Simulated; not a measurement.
# La4CuLiO8, r2SCAN: a self-consistent calculation at fixed positions

Program: an electronic-structure code (development build), plane waves with its own PAW datasets. The cell is a slab in vacuum. It was generated, and needn't be a real material.

## Input

Lengths are in Å, energies in eV and positions fractional. Keys for the starting density, mixing and convergence are left out.

```yaml
crystal:
  lattice:
    - [5.417698, 0.0, 0.0]
    - [0.358397, 10.132961, 0.0]
    - [0.0, 0.0, 16.420546]
  atoms:
    - { symbol: La, position: [0.000549, 0.372605, 0.053324] }
    - { symbol: La, position: [0.993162, 0.75245, 0.015433] }
    - { symbol: La, position: [0.480238, 0.571607, 0.155512] }
    - { symbol: La, position: [0.4834, 0.951283, 0.121021] }
    - { symbol: Cu, position: [0.000695, 0.063999, 0.033556] }
    - { symbol: Li, position: [0.491046, 0.259795, 0.140168] }
    - { symbol: O, position: [0.732955, 0.366214, 0.197038] }
    - { symbol: O, position: [0.247165, 0.158856, 0.087258] }
    - { symbol: O, position: [0.742764, 0.155681, 0.084335] }
    - { symbol: O, position: [0.223754, 0.362308, 0.197111] }
    - { symbol: O, position: [0.991321, 0.915159, 0.149633] }
    - { symbol: O, position: [0.983523, 0.609475, 0.13162] }
    - { symbol: O, position: [0.49949, 0.717856, 0.041064] }
    - { symbol: O, position: [0.492462, 0.408186, 0.024549] }
kpoints:
  mp_grid: { grid: [4, 2, 1], shift: [0.5, 0.5, 0.0] }
magnetization:
  spin_polarized: false
scf:
  occupations: { method: cold, width: 0.2246 }
  lower_state_search: "off"
hamiltonian:
  pseudopotentials: { kind: paw }
  xc: r2scan
basis:
  ecutwfc: 500
```

## Result

- Free energy: -36445.8118 eV per cell, -2603.2723 eV per atom (its zero depends on the PAW datasets)
- Energy extrapolated to zero smearing: -36445.8547 eV per cell
- Valence electrons: 114
- k-points at the start of the run: 4
- Spin: not polarised

Electrons near each atom are the smooth valence density's integral over a sphere (radii in Å: La 1.40, Cu 1.40, Li 1.40, O 0.95). The spheres may overlap, only waves up to 11 Å⁻¹ are summed, and the values aren't ionic charges.

| Atom | Electrons |
|---|---|
| La 1 | 8.03 |
| La 2 | 8.10 |
| La 3 | 8.09 |
| La 4 | 8.05 |
| Cu 5 | 18.89 |
| Li 6 | 3.75 |
| O 7 | 5.40 |
| O 8 | 5.59 |
| O 9 | 5.56 |
| O 10 | 5.39 |
| O 11 | 5.46 |
| O 12 | 5.55 |
| O 13 | 5.57 |
| O 14 | 5.47 |

Long-wave Fourier components of the smooth valence density, as the integral over the cell of the density times exp(-iG·r), in electrons:

| h k l | d, Å | Re | Im |
|---|---|---|---|
| 0 0 1 | 16.421 | 87.5 | -56.0 |
| 0 1 0 | 10.133 | 3.54 | -10.1 |
| 0 1 1 | 8.623 | 1.84 | -2.09 |
| 0 1 -1 | 8.623 | 16.0 | -10.3 |
| 0 0 2 | 8.210 | 34.2 | -69.5 |
| 0 1 2 | 6.379 | 9.15 | -3.34 |
| 0 1 -2 | 6.379 | 22.8 | 2.61 |
| 0 0 3 | 5.473 | 0.19 | -44.7 |
| 1 0 0 | 5.414 | 15.1 | -0.96 |
| 1 0 1 | 5.142 | 14.9 | -1.74 |
| 1 0 -1 | 5.142 | 16.4 | 0.56 |
| 0 2 0 | 5.066 | 7.47 | -2.77 |
| 1 1 0 | 4.847 | 16.4 | -3.33 |
| 0 2 1 | 4.841 | 8.50 | -13.8 |

This state isn't known to be the ground state.
